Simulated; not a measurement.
# As2Rh2La2, revPBE: a self-consistent calculation at fixed positions

Program: an electronic-structure code (development build), plane waves with its own PAW datasets. The cell is strained, with displaced atoms. It was generated, and needn't be a real material.

## Input

Lengths are in Å, energies in eV and positions fractional. Keys for the starting density, mixing and convergence are left out.

```yaml
crystal:
  lattice:
    - [0.000902, 4.229047, -0.001414]
    - [4.226616, 0.000902, -0.010668]
    - [2.132805, 2.117499, -7.480179]
  atoms:
    - { symbol: As, position: [0.005818, 0.996916, 0.99811] }
    - { symbol: As, position: [0.75739, 0.25986, 0.500563] }
    - { symbol: Rh, position: [0.16755, 0.173452, 0.671378] }
    - { symbol: Rh, position: [0.90111, 0.3992, 0.17682] }
    - { symbol: La, position: [0.568622, 0.589016, 0.839503] }
    - { symbol: La, position: [0.33729, 0.83598, 0.336147] }
kpoints:
  mp_grid: { grid: [5, 5, 3], shift: [0.5, 0.5, 0.0] }
magnetization:
  spin_polarized: false
scf:
  occupations: { method: fermi_dirac }
  lower_state_search: "off"
hamiltonian:
  pseudopotentials: { kind: paw }
  xc: revpbe
basis:
  ecutwfc: 420
```

## Result

- Free energy: -35057.8165 eV per cell, -5842.9694 eV per atom (its zero depends on the PAW datasets)
- Energy extrapolated to zero smearing: -35057.7599 eV per cell
- Valence electrons: 86
- k-points at the start of the run: 38
- Spin: not polarised

Electrons near each atom are the smooth valence density's integral over a sphere (radii in Å: As 1.40, Rh 1.40, La 1.40). The spheres may overlap, only waves up to 11 Å⁻¹ are summed, and the values aren't ionic charges.

| Atom | Electrons |
|---|---|
| As 1 | 14.35 |
| As 2 | 14.38 |
| Rh 3 | 16.42 |
| Rh 4 | 16.41 |
| La 5 | 8.20 |
| La 6 | 8.21 |

Long-wave Fourier components of the smooth valence density, as its integral over the cell times exp(-iG·r), in electrons:

| h k l | d, Å | Re | Im |
|---|---|---|---|
| 0 0 1 | 7.474 | -0.32 | -0.13 |
| 0 1 1 | 4.072 | 5.76 | 21.1 |
| 1 0 1 | 4.070 | 22.0 | -5.14 |
| 1 0 0 | 4.069 | 20.9 | 5.03 |
| 0 1 0 | 4.062 | 4.63 | -22.6 |
| 0 0 2 | 3.737 | 3.36 | -10.4 |
| 0 1 2 | 3.231 | -6.35 | -1.71 |
| 1 0 2 | 3.225 | 3.92 | -5.03 |
| 1 0 -1 | 3.223 | 0.71 | 4.35 |
| 0 1 -1 | 3.215 | -2.73 | 3.98 |
| 1 1 1 | 2.990 | 0.15 | -1.00 |
| 1 -1 0 | 2.989 | -0.06 | 0.35 |
| 1 1 2 | 2.780 | 13.0 | 22.2 |
| 1 -1 -1 | 2.778 | 14.0 | -24.0 |

This state isn't known to be the ground state.
